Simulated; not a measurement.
# CaB6, PBE: a self-consistent calculation at fixed positions

Program: an electronic-structure code (development build), plane waves with its own PAW datasets. The cell matches entry 1010302 of the Crystallography Open Database, at 0.980 times its volume per atom.

## Input

Lengths are in Å, energies in eV and positions fractional. Keys for the starting density, mixing and convergence are left out.

```yaml
crystal:
  lattice:
    - [4.122214, 0.0, 0.0]
    - [0.0, 4.122214, 0.0]
    - [0.0, 0.0, 4.122214]
  atoms:
    - { symbol: Ca, position: [0.0, 0.0, 0.0] }
    - { symbol: B, position: [0.5, 0.5, 0.2] }
    - { symbol: B, position: [0.5, 0.5, 0.8] }
    - { symbol: B, position: [0.2, 0.5, 0.5] }
    - { symbol: B, position: [0.8, 0.5, 0.5] }
    - { symbol: B, position: [0.5, 0.2, 0.5] }
    - { symbol: B, position: [0.5, 0.8, 0.5] }
kpoints:
  mp_grid: { grid: [5, 5, 5], shift: [0.5, 0.5, 0.5] }
magnetization:
  spin_polarized: false
scf:
  occupations: { method: gaussian, width: 0.1599 }
  lower_state_search: "off"
hamiltonian:
  pseudopotentials: { kind: paw }
  xc: pbe
basis:
  ecutwfc: 420
```

## Result

- Free energy: -2755.2044 eV per cell, -393.6006 eV per atom (its zero depends on the PAW datasets)
- Energy extrapolated to zero smearing: -2755.2044 eV per cell
- Valence electrons: 28
- k-points at the start of the run: 10
- Spin: not polarised

Electrons near each atom are the smooth valence density's integral over a sphere (radii in Å: Ca 1.40, B 1.15). The spheres may overlap, only waves up to 11 Å⁻¹ are summed, and the values aren't ionic charges.

| Atom | Electrons |
|---|---|
| Ca 1 | 8.36 |
| B 2 | 3.61 |
| B 3 | 3.61 |
| B 4 | 3.61 |
| B 5 | 3.61 |
| B 6 | 3.61 |
| B 7 | 3.61 |

Long-wave Fourier components of the smooth valence density, as its integral over the cell times exp(-iG·r), in electrons:

| h k l | d, Å | Re | Im |
|---|---|---|---|
| 0 0 1 | 4.122 | 0.03 | 0.00 |
| 0 1 0 | 4.122 | 0.03 | 0.00 |
| 1 0 0 | 4.122 | 0.03 | 0.00 |
| 0 1 1 | 2.915 | 6.46 | 0.00 |
| 0 1 -1 | 2.915 | 6.46 | 0.00 |
| 1 0 1 | 2.915 | 6.46 | 0.00 |
| 1 0 -1 | 2.915 | 6.46 | 0.00 |
| 1 1 0 | 2.915 | 6.46 | 0.00 |
| 1 -1 0 | 2.915 | 6.46 | 0.00 |
| 1 1 1 | 2.380 | 6.30 | 0.00 |
| 1 1 -1 | 2.380 | 6.30 | 0.00 |
| 1 -1 1 | 2.380 | 6.30 | 0.00 |
| 1 -1 -1 | 2.380 | 6.30 | 0.00 |
| 0 0 2 | 2.061 | 5.17 | 0.00 |

This state isn't known to be the ground state.
